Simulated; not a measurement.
# Mg7F16, PBEsol: a self-consistent calculation at fixed positions

Program: an electronic-structure code (development build), plane waves with its own PAW datasets. The cell is a crystal's, with a point defect. It was generated, and needn't be a real material.

## Input

Lengths are in Å, energies in eV and positions fractional. Keys for the starting density, mixing and convergence are left out.

```yaml
crystal:
  lattice:
    - [4.64008623, 4.64008623, 0.0]
    - [-4.64008623, 4.64008623, 0.0]
    - [0.0, 0.0, 6.12491383]
  atoms:
    - { symbol: Mg, position: [0.0, 0.0, 0.5] }
    - { symbol: Mg, position: [0.5, 0.5, 0.0] }
    - { symbol: Mg, position: [0.5, 0.5, 0.5] }
    - { symbol: Mg, position: [0.5, 0.0, 0.25] }
    - { symbol: Mg, position: [0.5, 0.0, 0.75] }
    - { symbol: Mg, position: [0.0, 0.5, 0.25] }
    - { symbol: Mg, position: [0.0, 0.5, 0.75] }
    - { symbol: F, position: [0.315620864, 0.0, 0.0], spin: 0.1667 }
    - { symbol: F, position: [0.304, 0.0, 0.5] }
    - { symbol: F, position: [0.804, 0.5, 0.0] }
    - { symbol: F, position: [0.804, 0.5, 0.5] }
    - { symbol: F, position: [0.684379136, 0.0, 0.0], spin: 0.1667 }
    - { symbol: F, position: [0.696, 0.0, 0.5] }
    - { symbol: F, position: [0.196, 0.5, 0.0] }
    - { symbol: F, position: [0.196, 0.5, 0.5] }
    - { symbol: F, position: [0.5, 0.696, 0.25] }
    - { symbol: F, position: [0.5, 0.696, 0.75] }
    - { symbol: F, position: [0.0, 0.203474224, 0.259533449], spin: 0.1667 }
    - { symbol: F, position: [0.0, 0.203474224, 0.740466551], spin: 0.1667 }
    - { symbol: F, position: [0.5, 0.304, 0.25] }
    - { symbol: F, position: [0.5, 0.304, 0.75] }
    - { symbol: F, position: [0.0, 0.796525776, 0.259533449], spin: 0.1667 }
    - { symbol: F, position: [0.0, 0.796525776, 0.740466551], spin: 0.1667 }
kpoints:
  mp_grid: { grid: [3, 3, 3], shift: [0.5, 0.5, 0.0] }
magnetization:
  spin_polarized: true
scf:
  occupations: { method: fermi_dirac, width: 0.0747 }
hamiltonian:
  pseudopotentials: { kind: paw }
  xc: pbesol
basis:
  ecutwfc: 420
total_charge: -1
```

## Result

- Free energy: -26216.9904 eV per cell, -1139.8691 eV per atom (its zero depends on the PAW datasets)
- Energy extrapolated to zero smearing: -26216.9140 eV per cell
- Valence electrons: 183
- k-points at the start of the run: 8
- Spin: collinear
- Total spin moment of the cell: about 1.0 μB

Electrons near each atom are the smooth valence density's integral over a sphere (radii in Å: Mg 1.40, F 0.96). The spheres may overlap, only waves up to 11 Å⁻¹ are summed, and the values aren't ionic charges. The spin moments are the program's own, from other spheres that don't overlap.

| Atom | Electrons | Spin moment, μB |
|---|---|---|
| Mg 1 | 9.90 | 0.00 |
| Mg 2 | 9.87 | 0.00 |
| Mg 3 | 9.88 | 0.00 |
| Mg 4 | 9.99 | 0.00 |
| Mg 5 | 9.99 | 0.00 |
| Mg 6 | 10.00 | 0.00 |
| Mg 7 | 10.00 | 0.00 |
| F 8 | 6.67 | 0.18 |
| F 9 | 6.77 | 0.00 |
| F 10 | 6.77 | 0.00 |
| F 11 | 6.77 | 0.01 |
| F 12 | 6.67 | 0.18 |
| F 13 | 6.77 | 0.00 |
| F 14 | 6.77 | 0.00 |
| F 15 | 6.77 | 0.01 |
| F 16 | 6.77 | 0.00 |
| F 17 | 6.77 | 0.00 |
| F 18 | 6.69 | 0.12 |
| F 19 | 6.69 | 0.12 |
| F 20 | 6.77 | 0.00 |
| F 21 | 6.77 | 0.00 |
| F 22 | 6.69 | 0.12 |
| F 23 | 6.69 | 0.12 |

Long-wave Fourier components of the smooth valence density, as its integral over the cell times exp(-iG·r), in electrons:

| h k l | d, Å | Re | Im |
|---|---|---|---|
| 0 1 0 | 6.562 | -10.0 | 0.00 |
| 1 0 0 | 6.562 | -9.60 | 0.00 |
| 0 0 1 | 6.125 | -10.3 | 0.00 |
| 1 1 0 | 4.640 | -10.2 | 0.00 |
| 1 -1 0 | 4.640 | -10.2 | 0.00 |
| 0 1 1 | 4.478 | -8.53 | 0.00 |
| 0 1 -1 | 4.478 | -8.53 | 0.00 |
| 1 0 1 | 4.478 | -10.5 | 0.00 |
| 1 0 -1 | 4.478 | -10.5 | 0.00 |
| 1 1 1 | 3.699 | -8.85 | 0.00 |
| 1 1 -1 | 3.699 | -8.85 | 0.00 |
| 1 -1 1 | 3.699 | -8.85 | 0.00 |
| 1 -1 -1 | 3.699 | -8.85 | 0.00 |
| 0 2 0 | 3.281 | 60.0 | 0.00 |

This state isn't known to be the ground state.
